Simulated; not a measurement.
# Eu2Ba4O8, PBE: a self-consistent calculation at fixed positions

Program: an electronic-structure code (development build), plane waves with its own PAW datasets. The cell is a known structure type with other elements put in, then strained and with its atoms displaced. It was generated, and needn't be a real material.

## Input

Lengths are in Å, energies in eV and positions fractional. Keys for the starting density, mixing and convergence are left out.

```yaml
crystal:
  lattice:
    - [-0.005258, 6.936561, 0.152836]
    - [6.980514, -0.005258, -0.061462]
    - [3.53918, 3.337458, -5.647682]
  atoms:
    - { symbol: Eu, position: [0.371926, 0.11094, 0.758518] }
    - { symbol: Eu, position: [0.62312, 0.867283, 0.248179] }
    - { symbol: Ba, position: [0.492404, 0.493346, 0.006154] }
    - { symbol: Ba, position: [0.990432, 0.501397, 0.507735] }
    - { symbol: Ba, position: [0.010472, 0.508083, 0.994447] }
    - { symbol: Ba, position: [0.007729, 0.999977, 0.503489] }
    - { symbol: O, position: [0.374061, 0.482704, 0.347753] }
    - { symbol: O, position: [0.973294, 0.281595, 0.860501] }
    - { symbol: O, position: [0.772401, 0.167439, 0.345157] }
    - { symbol: O, position: [0.672707, 0.864717, 0.848589] }
    - { symbol: O, position: [0.639835, 0.523193, 0.640868] }
    - { symbol: O, position: [0.012926, 0.713176, 0.1543] }
    - { symbol: O, position: [0.212173, 0.829977, 0.652472] }
    - { symbol: O, position: [0.339505, 0.131622, 0.149492] }
kpoints:
  mp_grid: { grid: [3, 3, 3], shift: [0.5, 0.0, 0.5] }
magnetization:
  spin_polarized: false
scf:
  occupations: { method: fermi_dirac }
  lower_state_search: "off"
hamiltonian:
  pseudopotentials: { kind: paw }
  xc: pbe
basis:
  ecutwfc: 420
```

## Result

- Free energy: -45861.1741 eV per cell, -3275.7982 eV per atom (its zero depends on the PAW datasets)
- Energy extrapolated to zero smearing: -45860.1962 eV per cell
- Valence electrons: 122
- k-points at the start of the run: 14
- Spin: not polarised

Electrons near each atom are the smooth valence density's integral over a sphere (radii in Å: Eu 1.40, Ba 1.40, O 0.95). The spheres may overlap, only waves up to 11 Å⁻¹ are summed, and the values aren't ionic charges.

| Atom | Electrons |
|---|---|
| Eu 1 | 14.43 |
| Eu 2 | 14.43 |
| Ba 3 | 7.70 |
| Ba 4 | 7.73 |
| Ba 5 | 7.74 |
| Ba 6 | 7.71 |
| O 7 | 5.56 |
| O 8 | 5.58 |
| O 9 | 5.53 |
| O 10 | 5.57 |
| O 11 | 5.59 |
| O 12 | 5.60 |
| O 13 | 5.65 |
| O 14 | 5.59 |

Long-wave Fourier components of the smooth valence density, as its integral over the cell times exp(-iG·r), in electrons:

| h k l | d, Å | Re | Im |
|---|---|---|---|
| 1 0 0 | 6.040 | -5.17 | 0.13 |
| 0 1 1 | 5.997 | 4.85 | 0.43 |
| 0 1 0 | 5.903 | 5.11 | 1.79 |
| 1 0 1 | 5.806 | 5.02 | 0.84 |
| 0 0 1 | 5.689 | 1.06 | -0.16 |
| 1 -1 0 | 4.920 | -0.71 | -1.38 |
| 1 1 1 | 4.916 | 0.09 | 1.27 |
| 1 -1 -1 | 3.805 | -18.3 | 2.37 |
| 1 1 0 | 3.755 | -17.9 | -0.95 |
| 1 1 2 | 3.685 | 17.4 | 0.15 |
| 1 -1 1 | 3.643 | 16.8 | -0.53 |
| 0 2 1 | 3.490 | -4.04 | 2.58 |
| 2 0 1 | 3.466 | 3.29 | 0.11 |
| 1 0 -1 | 3.391 | -12.3 | -2.44 |

This state isn't known to be the ground state.
